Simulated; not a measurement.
# Ti4Ga2O4, BLYP: a self-consistent calculation at fixed positions

Program: an electronic-structure code (development build), plane waves with its own PAW datasets. The cell is a known structure type with other elements put in, at an estimated volume. It was generated, and needn't be a real material.

## Input

Lengths are in Å, energies in eV and positions fractional. Keys for the starting density, mixing and convergence are left out.

```yaml
crystal:
  lattice:
    - [6.147268, 0.0, 0.0]
    - [0.0, 6.147268, 0.0]
    - [0.0, 0.0, 3.323777]
  atoms:
    - { symbol: Ti, position: [0.18, 0.68, 0.5] }
    - { symbol: Ti, position: [0.32, 0.18, 0.5] }
    - { symbol: Ti, position: [0.82, 0.32, 0.5] }
    - { symbol: Ti, position: [0.68, 0.82, 0.5] }
    - { symbol: Ga, position: [0.0, 0.0, 0.0] }
    - { symbol: Ga, position: [0.5, 0.5, 0.0] }
    - { symbol: O, position: [0.389, 0.889, 0.0] }
    - { symbol: O, position: [0.111, 0.389, 0.0] }
    - { symbol: O, position: [0.611, 0.111, 0.0] }
    - { symbol: O, position: [0.889, 0.611, 0.0] }
kpoints:
  mp_grid: { grid: [3, 3, 5], shift: [0.5, 0.5, 0.0] }
magnetization:
  spin_polarized: false
scf:
  occupations: { method: fermi_dirac, width: 0.0188 }
  lower_state_search: "off"
hamiltonian:
  pseudopotentials: { kind: paw }
  xc: blyp
basis:
  ecutwfc: 420
```

## Result

- Free energy: -19884.3291 eV per cell, -1988.4329 eV per atom (its zero depends on the PAW datasets)
- Energy extrapolated to zero smearing: -19884.3228 eV per cell
- Valence electrons: 98
- k-points at the start of the run: 9
- Spin: not polarised

Electrons near each atom are the smooth valence density's integral over a sphere (radii in Å: Ti 1.40, Ga 1.40, O 0.95). The spheres may overlap, only waves up to 11 Å⁻¹ are summed, and the values aren't ionic charges.

| Atom | Electrons |
|---|---|
| Ti 1 | 10.71 |
| Ti 2 | 10.71 |
| Ti 3 | 10.71 |
| Ti 4 | 10.71 |
| Ga 5 | 12.18 |
| Ga 6 | 12.18 |
| O 7 | 5.56 |
| O 8 | 5.56 |
| O 9 | 5.56 |
| O 10 | 5.56 |

Long-wave Fourier components of the smooth valence density, as its integral over the cell times exp(-iG·r), in electrons:

| h k l | d, Å | Re | Im |
|---|---|---|---|
| 1 1 0 | 4.347 | 2.75 | 0.00 |
| 1 -1 0 | 4.347 | 2.75 | 0.00 |
| 0 0 1 | 3.324 | 6.35 | 0.00 |
| 0 2 0 | 3.074 | 2.71 | 0.00 |
| 2 0 0 | 3.074 | 2.71 | 0.00 |
| 1 2 0 | 2.749 | -8.36 | 0.00 |
| 1 -2 0 | 2.749 | 8.36 | 0.00 |
| 2 1 0 | 2.749 | 8.36 | 0.00 |
| 2 -1 0 | 2.749 | -8.36 | 0.00 |
| 1 1 1 | 2.640 | 11.9 | 0.00 |
| 1 1 -1 | 2.640 | 11.9 | 0.00 |
| 1 -1 1 | 2.640 | 11.9 | 0.00 |
| 1 -1 -1 | 2.640 | 11.9 | 0.00 |
| 0 2 1 | 2.257 | 31.9 | 0.00 |

This state isn't known to be the ground state.
